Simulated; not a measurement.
# Sc2Nd2Ge2, PBE +U: a self-consistent calculation at fixed positions

Program: an electronic-structure code (development build), plane waves with its own PAW datasets. The cell is a known structure type with other elements put in, at an estimated volume. It was generated, and needn't be a real material.

## Input

Lengths are in Å, energies in eV and positions fractional. Keys for the starting density, mixing and convergence are left out.

```yaml
crystal:
  lattice:
    - [0.0, 4.29499385, 0.0]
    - [4.29499385, 0.0, 0.0]
    - [2.14749643, 2.14749643, -7.88998783]
  atoms:
    - { symbol: Sc, position: [0.5, 0.0, 0.0] }
    - { symbol: Sc, position: [0.0, 0.5, 0.0] }
    - { symbol: Nd, position: [0.326, 0.326, 0.348] }
    - { symbol: Nd, position: [0.674, 0.674, 0.652] }
    - { symbol: Ge, position: [0.124, 0.124, 0.752] }
    - { symbol: Ge, position: [0.876, 0.876, 0.248] }
kpoints:
  mp_grid: { grid: [4, 4, 3], shift: [0.0, 0.0, 0.0] }
magnetization:
  spin_polarized: true
scf:
  occupations: { method: fermi_dirac }
hamiltonian:
  pseudopotentials: { kind: paw }
  xc: pbe
  hubbard:
    projectors: all-electron-ortho-atomic
    sites: [{ species: Nd, l: f, u_eff: 5.39 }]
basis:
  ecutwfc: 420
```

## Result

- Free energy: -27526.5622 eV per cell, -4587.7604 eV per atom (its zero depends on the PAW datasets)
- Energy extrapolated to zero smearing: -27526.4810 eV per cell
- Valence electrons: 78
- k-points at the start of the run: 26 (the crystal's symmetry wasn't imposed)
- Spin: collinear
- Total spin moment of the cell: about 7.7 μB

Electrons near each atom are the smooth valence density's integral over a sphere (radii in Å: Sc 1.40, Nd 1.40, Ge 1.40). The spheres may overlap, only waves up to 11 Å⁻¹ are summed, and the values aren't ionic charges. The spin moments are the program's own, from other spheres that don't overlap.

| Atom | Electrons | Spin moment, μB |
|---|---|---|
| Sc 1 | 9.54 | 0.14 |
| Sc 2 | 9.54 | 0.14 |
| Nd 3 | 11.48 | 3.23 |
| Nd 4 | 11.48 | 3.23 |
| Ge 5 | 13.07 | -0.04 |
| Ge 6 | 13.07 | -0.04 |

Long-wave Fourier components of the smooth valence density, as its integral over the cell times exp(-iG·r), in electrons:

| h k l | d, Å | Re | Im |
|---|---|---|---|
| 0 0 1 | 7.890 | 6.11 | 0.00 |
| 0 1 0 | 4.144 | 7.86 | 0.00 |
| 1 0 0 | 4.144 | 7.86 | 0.00 |
| 0 1 1 | 4.144 | 7.87 | 0.00 |
| 1 0 1 | 4.144 | 7.87 | 0.00 |
| 0 0 2 | 3.945 | -12.7 | 0.00 |
| 0 1 -1 | 3.327 | 0.11 | 0.00 |
| 1 0 -1 | 3.327 | 0.11 | 0.00 |
| 0 1 2 | 3.327 | 0.11 | 0.00 |
| 1 0 2 | 3.327 | 0.11 | 0.00 |
| 1 -1 0 | 3.037 | 20.1 | 0.00 |
| 1 1 1 | 3.037 | 20.1 | 0.00 |
| 1 1 0 | 2.834 | -18.6 | 0.00 |
| 1 -1 1 | 2.834 | -18.6 | 0.00 |

This state isn't known to be the ground state. An open f shell has many self-consistent states, and a run often ends in a higher one.
